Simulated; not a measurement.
# O6CaBa2W, a composed functional +U: a self-consistent calculation at fixed positions

Program: an electronic-structure code (development build), plane waves with its own PAW datasets. The cell is strained, with displaced atoms. It was generated, and needn't be a real material.

## Input

Lengths are in Å, energies in eV and positions fractional. Keys for the starting density, mixing and convergence are left out.

```yaml
crystal:
  lattice:
    - [-0.004665, 5.886768, -0.051535]
    - [5.955976, -0.004665, -0.085864]
    - [3.036448, 2.977539, -4.396418]
  atoms:
    - { symbol: O, position: [0.221123, 0.221728, 0.015188] }
    - { symbol: O, position: [0.219146, 0.805808, 0.928289] }
    - { symbol: O, position: [0.713555, 0.771731, 0.991319] }
    - { symbol: O, position: [0.840911, 0.338833, 0.93161] }
    - { symbol: Ca, position: [0.476521, 0.503636, 0.985649] }
    - { symbol: Ba, position: [0.731004, 0.176157, 0.547037] }
    - { symbol: Ba, position: [0.21806, 0.702545, 0.563335] }
    - { symbol: W, position: [0.974413, 0.057541, 0.971503] }
    - { symbol: O, position: [0.222666, 0.26085, 0.5718] }
    - { symbol: O, position: [0.813626, 0.745702, 0.462909] }
kpoints:
  mp_grid: { grid: [4, 4, 4], shift: [0.5, 0.5, 0.0] }
magnetization:
  spin_polarized: false
scf:
  occupations: { method: fermi_dirac, width: 0.1198 }
  lower_state_search: "off"
hamiltonian:
  pseudopotentials: { kind: paw }
  xc: { exchange: { b88: 0.22, slater: 0.78 }, correlation: pbe }
  hubbard:
    projectors: all-electron-ortho-atomic
    sites: [{ species: W, l: d, u: 1.33, j: 0.42 }]
basis:
  ecutwfc: 420
```

## Result

- Free energy: -26759.2053 eV per cell, -2675.9205 eV per atom (its zero depends on the PAW datasets)
- Energy extrapolated to zero smearing: -26759.2051 eV per cell
- Valence electrons: 80
- k-points at the start of the run: 32
- Spin: not polarised

Electrons near each atom are the smooth valence density's integral over a sphere (radii in Å: O 0.95, Ca 1.40, Ba 1.40, W 1.40). The spheres may overlap, only waves up to 11 Å⁻¹ are summed, and the values aren't ionic charges.

| Atom | Electrons |
|---|---|
| O 1 | 5.67 |
| O 2 | 5.60 |
| O 3 | 5.58 |
| O 4 | 5.81 |
| Ca 5 | 8.88 |
| Ba 6 | 7.39 |
| Ba 7 | 7.53 |
| W 8 | 13.46 |
| O 9 | 5.78 |
| O 10 | 5.54 |

Eigenvalues of the Hubbard occupation matrices (for one spin):

- W 8 5d: 0.37 0.37 0.38 0.41 0.41

Long-wave Fourier components of the smooth valence density, as the integral over the cell of the density times exp(-iG·r), in electrons:

| h k l | d, Å | Re | Im |
|---|---|---|---|
| 0 1 1 | 4.971 | 4.66 | -2.97 |
| 1 0 1 | 4.906 | 6.08 | 2.12 |
| 0 1 0 | 4.841 | 3.13 | -2.16 |
| 1 0 0 | 4.828 | 9.96 | -0.60 |
| 0 0 1 | 4.326 | 16.3 | 11.7 |
| 1 -1 0 | 4.190 | 14.9 | 6.62 |
| 1 1 1 | 4.182 | 14.5 | -7.35 |
| 1 1 2 | 3.056 | 10.6 | 4.89 |
| 1 -1 -1 | 3.022 | 12.4 | 6.94 |
| 1 -1 1 | 2.998 | 9.88 | 0.04 |
| 0 2 1 | 2.977 | 9.13 | 1.81 |
| 1 1 0 | 2.959 | 7.29 | -2.92 |
| 2 0 1 | 2.943 | 11.5 | -1.40 |
| 0 1 2 | 2.625 | -4.16 | -0.18 |

This state isn't known to be the ground state.
